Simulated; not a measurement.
# I3CsIn, r2SCAN: a self-consistent calculation at fixed positions

Program: an electronic-structure code (development build), plane waves with its own PAW datasets. The cell is a crystal's, with a point defect. It was generated, and needn't be a real material.

## Input

Lengths are in Å, energies in eV and positions fractional. Keys for the starting density, mixing and convergence are left out.

```yaml
crystal:
  lattice:
    - [4.372604, 2.477, 3.688549]
    - [-4.413852, 2.53283, 3.699202]
    - [0.027726, -4.9989, 3.686412]
  atoms:
    - { symbol: I, position: [0.461493, 0.008959, 0.50864] }
    - { symbol: I, position: [0.499415, 0.496129, 0.99935] }
    - { symbol: I, position: [0.988387, 0.494754, 0.509703] }
    - { symbol: Cs, position: [0.002139, 0.020251, 0.027024] }
    - { symbol: In, position: [0.494533, 0.522757, 0.640385] }
kpoints:
  mp_grid: { grid: [3, 3, 3], shift: [0.0, 0.0, 0.5] }
magnetization:
  spin_polarized: false
scf:
  occupations: { method: methfessel_paxton, width: 0.0402 }
  lower_state_search: "off"
hamiltonian:
  pseudopotentials: { kind: paw }
  xc: r2scan
basis:
  ecutwfc: 500
```

## Result

- Free energy: -33884.8471 eV per cell, -6776.9694 eV per atom (its zero depends on the PAW datasets)
- Energy extrapolated to zero smearing: -33884.8471 eV per cell
- Valence electrons: 73
- k-points at the start of the run: 14
- Spin: not polarised

Electrons near each atom are the smooth valence density's integral over a sphere (radii in Å: I 1.40, Cs 1.40, In 1.40). The spheres may overlap, only waves up to 11 Å⁻¹ are summed, and the values aren't ionic charges.

| Atom | Electrons |
|---|---|
| I 1 | 15.08 |
| I 2 | 15.38 |
| I 3 | 15.08 |
| Cs 4 | 6.66 |
| In 5 | 11.66 |

Long-wave Fourier components of the smooth valence density, as its integral over the cell times exp(-iG·r), in electrons:

| h k l | d, Å | Re | Im |
|---|---|---|---|
| 0 1 0 | 6.289 | -19.3 | -0.96 |
| 1 0 0 | 6.229 | -18.9 | -3.02 |
| 0 0 1 | 6.206 | -15.6 | 9.17 |
| 1 0 1 | 4.474 | -1.85 | -6.06 |
| 0 1 1 | 4.465 | -3.06 | -9.15 |
| 1 1 0 | 4.460 | 1.85 | -5.27 |
| 1 -1 0 | 4.393 | 2.01 | -2.36 |
| 0 1 -1 | 4.371 | -0.94 | 7.68 |
| 1 0 -1 | 4.323 | -2.62 | 10.4 |
| 1 1 1 | 3.691 | 34.6 | 8.52 |
| 1 -1 1 | 3.601 | 32.1 | 7.74 |
| 1 -1 -1 | 3.570 | 33.6 | -1.49 |
| 1 1 -1 | 3.555 | 32.0 | -0.93 |
| 0 2 0 | 3.145 | 42.2 | -3.02 |

This state isn't known to be the ground state.
